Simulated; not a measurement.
# Li8As8, r2SCAN: a self-consistent calculation at fixed positions

Program: an electronic-structure code (development build), plane waves with its own PAW datasets. The cell is disordered. It was generated, and needn't be a real material.

## Input

Lengths are in Å, energies in eV and positions fractional. Keys for the starting density, mixing and convergence are left out.

```yaml
crystal:
  lattice:
    - [7.524122, -0.435397, -0.445288]
    - [0.11323, 5.340567, 0.132226]
    - [-1.170271, -0.411957, 7.893771]
  atoms:
    - { symbol: Li, position: [0.428472, 0.475441, 0.86534] }
    - { symbol: Li, position: [0.674763, 0.821401, 0.775798] }
    - { symbol: Li, position: [0.927393, 0.687847, 0.053491] }
    - { symbol: Li, position: [0.269131, 0.253136, 0.428586] }
    - { symbol: Li, position: [0.223167, 0.870398, 0.723776] }
    - { symbol: Li, position: [0.704298, 0.317882, 0.706884] }
    - { symbol: Li, position: [0.609008, 0.156115, 0.364133] }
    - { symbol: Li, position: [0.469387, 0.703005, 0.456758] }
    - { symbol: As, position: [0.634716, 0.588686, 0.193544] }
    - { symbol: As, position: [0.067036, 0.384043, 0.838157] }
    - { symbol: As, position: [0.018372, 0.184494, 0.130011] }
    - { symbol: As, position: [0.834114, 0.66297, 0.515008] }
    - { symbol: As, position: [0.957508, 0.140865, 0.536762] }
    - { symbol: As, position: [0.274624, 0.547365, 0.14327] }
    - { symbol: As, position: [0.112799, 0.783111, 0.377063] }
    - { symbol: As, position: [0.658169, 0.145566, 0.037495] }
kpoints:
  mp_grid: { grid: [3, 4, 3], shift: [0.5, 0.0, 0.0] }
magnetization:
  spin_polarized: false
scf:
  occupations: { method: fermi_dirac }
  lower_state_search: "off"
hamiltonian:
  pseudopotentials: { kind: paw }
  xc: r2scan
basis:
  ecutwfc: 500
```

## Result

- Free energy: -40559.5721 eV per cell, -2534.9733 eV per atom (its zero depends on the PAW datasets)
- Energy extrapolated to zero smearing: -40559.4849 eV per cell
- Valence electrons: 144
- k-points at the start of the run: 19
- Spin: not polarised

Electrons near each atom are the smooth valence density's integral over a sphere (radii in Å: Li 1.40, As 1.40). The spheres may overlap, only waves up to 11 Å⁻¹ are summed, and the values aren't ionic charges.

| Atom | Electrons |
|---|---|
| Li 1 | 2.63 |
| Li 2 | 2.56 |
| Li 3 | 2.70 |
| Li 4 | 2.61 |
| Li 5 | 2.45 |
| Li 6 | 2.66 |
| Li 7 | 2.59 |
| Li 8 | 2.72 |
| As 9 | 13.93 |
| As 10 | 13.96 |
| As 11 | 13.89 |
| As 12 | 13.93 |
| As 13 | 14.01 |
| As 14 | 14.00 |
| As 15 | 13.98 |
| As 16 | 13.93 |

Long-wave Fourier components of the smooth valence density, as the integral over the cell of the density times exp(-iG·r), in electrons:

| h k l | d, Å | Re | Im |
|---|---|---|---|
| 0 0 1 | 7.821 | 3.39 | -25.9 |
| 1 0 0 | 7.388 | 32.0 | 8.49 |
| 1 0 -1 | 6.013 | -14.3 | -11.6 |
| 0 1 0 | 5.336 | -16.9 | -5.04 |
| 1 0 1 | 4.898 | -20.7 | 2.77 |
| 0 1 -1 | 4.489 | -22.9 | -28.0 |
| 1 -1 0 | 4.421 | 4.71 | 19.3 |
| 0 1 1 | 4.330 | 2.28 | -18.5 |
| 1 1 0 | 4.236 | 11.7 | -3.03 |
| 1 -1 -1 | 4.005 | -7.65 | 33.4 |
| 1 1 -1 | 3.977 | -4.75 | 28.3 |
| 0 0 2 | 3.911 | 13.6 | -16.8 |
| 1 0 -2 | 3.788 | -2.27 | 12.1 |
| 1 -1 1 | 3.709 | -15.2 | 15.2 |

This state isn't known to be the ground state.
